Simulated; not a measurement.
# BC2H4F3, PBE: a self-consistent calculation at fixed positions

Program: an electronic-structure code (development build), plane waves with its own PAW datasets. The system is an isolated atom, molecule or cluster in a periodic box.

## Input

Lengths are in Å, energies in eV and positions fractional. Keys for the starting density, mixing and convergence are left out.

```yaml
crystal:
  lattice:
    - [14.469488, 0.0, 0.0]
    - [0.0, 14.975066, 0.0]
    - [0.0, 0.0, 13.561722]
  atoms:
    - { symbol: B, position: [0.553605816, 0.451663896, 0.549643146] }
    - { symbol: C, position: [0.487285342, 0.501292878, 0.47637979] }
    - { symbol: C, position: [0.428421971, 0.571884158, 0.533719703] }
    - { symbol: H, position: [0.611565261, 0.488631868, 0.585565015] }
    - { symbol: H, position: [0.546982323, 0.375320668, 0.563694077] }
    - { symbol: F, position: [0.534981025, 0.542567481, 0.414434985] }
    - { symbol: F, position: [0.439962312, 0.447473414, 0.428465948] }
    - { symbol: H, position: [0.47172016, 0.61200437, 0.578535132] }
    - { symbol: F, position: [0.38955576, 0.624679332, 0.466345358] }
    - { symbol: H, position: [0.388434739, 0.531620844, 0.576011124] }
kpoints:
  mp_grid: { grid: [1, 1, 1], shift: [0.0, 0.0, 0.0] }
magnetization:
  spin_polarized: false
scf:
  occupations: { method: fixed }
  lower_state_search: "off"
hamiltonian:
  pseudopotentials: { kind: paw }
  xc: pbe
basis:
  ecutwfc: 420
```

## Result

- Free energy: -3142.3580 eV per cell, -314.2358 eV per atom (its zero depends on the PAW datasets)
- Valence electrons: 36
- k-points at the start of the run: 1
- Spin: not polarised

Electrons near each atom are the smooth valence density's integral over a sphere (radii in Å: B 1.15, C 1.06, H 0.66, F 0.96). The spheres may overlap, only waves up to 11 Å⁻¹ are summed, and the values aren't ionic charges.

| Atom | Electrons |
|---|---|
| B 1 | 3.46 |
| C 2 | 6.28 |
| C 3 | 5.15 |
| H 4 | 0.86 |
| H 5 | 0.82 |
| F 6 | 7.00 |
| F 7 | 7.01 |
| H 8 | 0.93 |
| F 9 | 6.87 |
| H 10 | 0.99 |

Long-wave Fourier components of the smooth valence density, as its integral over the cell times exp(-iG·r), in electrons:

| h k l | d, Å | Re | Im |
|---|---|---|---|
| 0 1 0 | 14.975 | -31.7 | 5.44 |
| 1 0 0 | 14.470 | -32.0 | -6.43 |
| 0 0 1 | 13.562 | -32.7 | -5.25 |
| 1 1 0 | 10.406 | 31.7 | 0.66 |
| 1 -1 0 | 10.406 | 25.0 | 9.09 |
| 0 1 1 | 10.052 | 29.6 | -0.36 |
| 0 1 -1 | 10.052 | 27.8 | -10.0 |
| 1 0 1 | 9.895 | 27.7 | 11.2 |
| 1 0 -1 | 9.895 | 30.4 | 1.29 |
| 1 1 1 | 8.255 | -28.6 | -5.00 |
| 1 1 -1 | 8.255 | -29.3 | 3.54 |
| 1 -1 1 | 8.255 | -20.6 | -13.7 |
| 1 -1 -1 | 8.255 | -24.1 | -3.77 |
| 0 2 0 | 7.487 | 20.9 | -7.68 |

This state isn't known to be the ground state.
